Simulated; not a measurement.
# K2Se4Nb2, PBE: a self-consistent calculation at fixed positions

Program: an electronic-structure code (development build), plane waves with its own PAW datasets. The cell is a slab in vacuum. It was generated, and needn't be a real material.

## Input

Lengths are in Å, energies in eV and positions fractional. Keys for the starting density, mixing and convergence are left out.

```yaml
crystal:
  lattice:
    - [17.218219, 0.0, 0.0]
    - [0.017357, 3.360023, 0.0]
    - [0.0, 0.0, 11.884348]
  atoms:
    - { symbol: K, position: [0.99955, 0.788293, 0.12687] }
    - { symbol: K, position: [0.498168, 0.762287, 0.128779] }
    - { symbol: Se, position: [0.153422, 0.281268, 0.046133] }
    - { symbol: Se, position: [0.647289, 0.266467, 0.208336] }
    - { symbol: Se, position: [0.349215, 0.285525, 0.041388] }
    - { symbol: Se, position: [0.843645, 0.277857, 0.207687] }
    - { symbol: Nb, position: [0.250626, 0.793334, 0.126519] }
    - { symbol: Nb, position: [0.752755, 0.759777, 0.117717] }
kpoints:
  mp_grid: { grid: [1, 5, 1], shift: [0.0, 0.0, 0.0] }
magnetization:
  spin_polarized: false
scf:
  occupations: { method: gaussian, width: 0.0188 }
  lower_state_search: "off"
hamiltonian:
  pseudopotentials: { kind: paw }
  xc: pbe
basis:
  ecutwfc: 420
```

## Result

- Free energy: -34058.8152 eV per cell, -4257.3519 eV per atom (its zero depends on the PAW datasets)
- Energy extrapolated to zero smearing: -34058.8120 eV per cell
- Valence electrons: 108
- k-points at the start of the run: 3
- Spin: not polarised

Electrons near each atom are the smooth valence density's integral over a sphere (radii in Å: K 1.40, Se 1.40, Nb 1.40). The spheres may overlap, only waves up to 11 Å⁻¹ are summed, and the values aren't ionic charges.

| Atom | Electrons |
|---|---|
| K 1 | 7.83 |
| K 2 | 7.85 |
| Se 3 | 15.09 |
| Se 4 | 14.98 |
| Se 5 | 15.06 |
| Se 6 | 15.11 |
| Nb 7 | 11.25 |
| Nb 8 | 11.20 |

Long-wave Fourier components of the smooth valence density, as its integral over the cell times exp(-iG·r), in electrons:

| h k l | d, Å | Re | Im |
|---|---|---|---|
| 1 0 0 | 17.218 | -0.80 | -0.12 |
| 0 0 1 | 11.884 | 67.7 | -67.9 |
| 1 0 1 | 9.781 | 16.8 | -16.9 |
| 1 0 -1 | 9.781 | -17.2 | -17.8 |
| 2 0 0 | 8.609 | -27.9 | 0.30 |
| 2 0 1 | 6.972 | -18.0 | 17.4 |
| 2 0 -1 | 6.972 | -17.1 | -16.0 |
| 0 0 2 | 5.942 | -0.10 | -65.8 |
| 3 0 0 | 5.739 | -1.30 | -0.04 |
| 1 0 2 | 5.617 | -0.18 | -38.9 |
| 1 0 -2 | 5.617 | 0.93 | -38.6 |
| 3 0 1 | 5.168 | 5.17 | -4.47 |
| 3 0 -1 | 5.168 | -6.29 | -7.23 |
| 2 0 2 | 4.890 | -1.30 | 16.2 |

This state isn't known to be the ground state.
